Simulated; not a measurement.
# Al12Nb4, PBE: a self-consistent calculation at fixed positions

Program: an electronic-structure code (development build), plane waves with its own PAW datasets. The cell is a slab in vacuum. It was generated, and needn't be a real material.

## Input

Lengths are in Å, energies in eV and positions fractional. Keys for the starting density, mixing and convergence are left out.

```yaml
crystal:
  lattice:
    - [3.62854, 0.0, 0.0]
    - [0.29258, 8.241591, 0.0]
    - [0.0, 0.0, 20.222133]
  atoms:
    - { symbol: Al, position: [0.503045, 0.052741, 0.347122] }
    - { symbol: Al, position: [0.496431, 0.231905, 0.250599] }
    - { symbol: Al, position: [0.072174, 0.781816, 0.353105] }
    - { symbol: Al, position: [0.538421, 0.99495, 0.148642] }
    - { symbol: Nb, position: [0.561456, 0.512448, 0.339596] }
    - { symbol: Al, position: [0.023827, 0.261, 0.135541] }
    - { symbol: Al, position: [0.053564, 0.473905, 0.05219] }
    - { symbol: Nb, position: [0.020036, 0.001322, 0.240302] }
    - { symbol: Al, position: [0.018396, 0.776967, 0.148223] }
    - { symbol: Al, position: [0.581671, 0.215918, 0.055145] }
    - { symbol: Al, position: [0.027333, 0.281969, 0.343186] }
    - { symbol: Nb, position: [0.625921, 0.475619, 0.137506] }
    - { symbol: Al, position: [0.562258, 0.746079, 0.054385] }
    - { symbol: Al, position: [0.988248, 0.477747, 0.240601] }
    - { symbol: Nb, position: [0.144499, 0.964857, 0.061685] }
    - { symbol: Al, position: [0.523198, 0.754223, 0.255493] }
kpoints:
  mp_grid: { grid: [5, 3, 1], shift: [0.5, 0.5, 0.0] }
magnetization:
  spin_polarized: false
scf:
  occupations: { method: fermi_dirac }
  lower_state_search: "off"
hamiltonian:
  pseudopotentials: { kind: paw }
  xc: pbe
basis:
  ecutwfc: 420
```

## Result

- Free energy: -24651.3215 eV per cell, -1540.7076 eV per atom (its zero depends on the PAW datasets)
- Energy extrapolated to zero smearing: -24651.1554 eV per cell
- Valence electrons: 88
- k-points at the start of the run: 8
- Spin: not polarised

Electrons near each atom are the smooth valence density's integral over a sphere (radii in Å: Al 1.40, Nb 1.40). The spheres may overlap, only waves up to 11 Å⁻¹ are summed, and the values aren't ionic charges.

| Atom | Electrons |
|---|---|
| Al 1 | 2.17 |
| Al 2 | 2.55 |
| Al 3 | 2.04 |
| Al 4 | 2.91 |
| Nb 5 | 11.41 |
| Al 6 | 2.89 |
| Al 7 | 2.37 |
| Nb 8 | 11.66 |
| Al 9 | 2.65 |
| Al 10 | 2.41 |
| Al 11 | 2.41 |
| Nb 12 | 11.87 |
| Al 13 | 2.46 |
| Al 14 | 2.47 |
| Nb 15 | 11.77 |
| Al 16 | 2.36 |

Long-wave Fourier components of the smooth valence density, as its integral over the cell times exp(-iG·r), in electrons:

| h k l | d, Å | Re | Im |
|---|---|---|---|
| 0 0 1 | 20.222 | 22.7 | -63.7 |
| 0 0 2 | 10.111 | -16.8 | -16.4 |
| 0 1 0 | 8.242 | 0.94 | 0.20 |
| 0 1 1 | 7.632 | 7.59 | 1.85 |
| 0 1 -1 | 7.632 | 9.01 | -0.80 |
| 0 0 3 | 6.741 | 7.51 | -10.0 |
| 0 1 2 | 6.388 | 1.75 | -5.22 |
| 0 1 -2 | 6.388 | 2.95 | 9.08 |
| 0 1 3 | 5.218 | 1.09 | 8.30 |
| 0 1 -3 | 5.218 | -1.37 | -3.72 |
| 0 0 4 | 5.056 | -8.47 | -18.6 |
| 0 1 4 | 4.309 | 22.4 | -0.59 |
| 0 1 -4 | 4.309 | 18.1 | 2.55 |
| 0 2 0 | 4.121 | 29.4 | 6.01 |

This state isn't known to be the ground state.
